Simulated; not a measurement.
# Cl8F4, r2SCAN: a self-consistent calculation at fixed positions

Program: an electronic-structure code (development build), plane waves with its own PAW datasets. The cell is a known structure type with other elements put in, then strained and with its atoms displaced. It was generated, and needn't be a real material.

## Input

Lengths are in Å, energies in eV and positions fractional. Keys for the starting density, mixing and convergence are left out.

```yaml
crystal:
  lattice:
    - [5.390138, 4.568619, -0.119792]
    - [5.422038, -4.606187, 0.020567]
    - [0.871297, 0.089731, -6.162361]
  atoms:
    - { symbol: Cl, position: [0.236236, 0.239439, 0.394372] }
    - { symbol: Cl, position: [0.764841, 0.765389, 0.606554] }
    - { symbol: F, position: [0.789724, 0.407576, 0.165652] }
    - { symbol: F, position: [0.58782, 0.207894, 0.825136] }
    - { symbol: F, position: [0.205231, 0.594393, 0.833671] }
    - { symbol: F, position: [0.408949, 0.79606, 0.176081] }
    - { symbol: Cl, position: [0.112271, 0.108491, 0.172185] }
    - { symbol: Cl, position: [0.89124, 0.89411, 0.818125] }
    - { symbol: Cl, position: [0.896503, 0.205452, 0.089905] }
    - { symbol: Cl, position: [0.793644, 0.102227, 0.908445] }
    - { symbol: Cl, position: [0.100915, 0.792078, 0.912768] }
    - { symbol: Cl, position: [0.204389, 0.889625, 0.092952] }
kpoints:
  mp_grid: { grid: [3, 3, 3], shift: [0.5, 0.5, 0.5] }
magnetization:
  spin_polarized: false
scf:
  occupations: { method: fermi_dirac, width: 0.0126 }
  lower_state_search: "off"
hamiltonian:
  pseudopotentials: { kind: paw }
  xc: r2scan
basis:
  ecutwfc: 500
```

## Result

- Free energy: -11864.5855 eV per cell, -988.7155 eV per atom (its zero depends on the PAW datasets)
- Energy extrapolated to zero smearing: -11864.5855 eV per cell
- Valence electrons: 84
- k-points at the start of the run: 14
- Spin: not polarised

Electrons near each atom are the smooth valence density's integral over a sphere (radii in Å: Cl 1.28, F 0.96). The spheres may overlap, only waves up to 11 Å⁻¹ are summed, and the values aren't ionic charges.

| Atom | Electrons |
|---|---|
| Cl 1 | 6.27 |
| Cl 2 | 6.30 |
| F 3 | 6.83 |
| F 4 | 6.78 |
| F 5 | 6.85 |
| F 6 | 6.80 |
| Cl 7 | 7.97 |
| Cl 8 | 8.11 |
| Cl 9 | 8.47 |
| Cl 10 | 8.40 |
| Cl 11 | 8.63 |
| Cl 12 | 8.47 |

Long-wave Fourier components of the smooth valence density, as its integral over the cell times exp(-iG·r), in electrons:

| h k l | d, Å | Re | Im |
|---|---|---|---|
| 0 1 0 | 7.000 | 15.4 | 0.14 |
| 1 0 0 | 6.923 | 15.2 | -0.07 |
| 0 0 1 | 6.152 | 27.7 | 0.03 |
| 1 1 0 | 5.346 | 16.2 | 0.63 |
| 1 0 1 | 4.899 | -1.13 | 0.15 |
| 0 1 1 | 4.802 | -0.89 | 0.16 |
| 1 -1 0 | 4.586 | -5.46 | -0.29 |
| 0 1 -1 | 4.459 | 16.6 | -0.14 |
| 1 1 1 | 4.371 | -11.1 | -0.14 |
| 1 0 -1 | 4.348 | 17.8 | -0.30 |
| 1 1 -1 | 3.766 | 57.0 | 0.09 |
| 1 -1 1 | 3.732 | -16.6 | -0.02 |
| 1 -1 -1 | 3.624 | -16.5 | -0.58 |
| 0 2 0 | 3.500 | -16.6 | 0.41 |

This state isn't known to be the ground state.
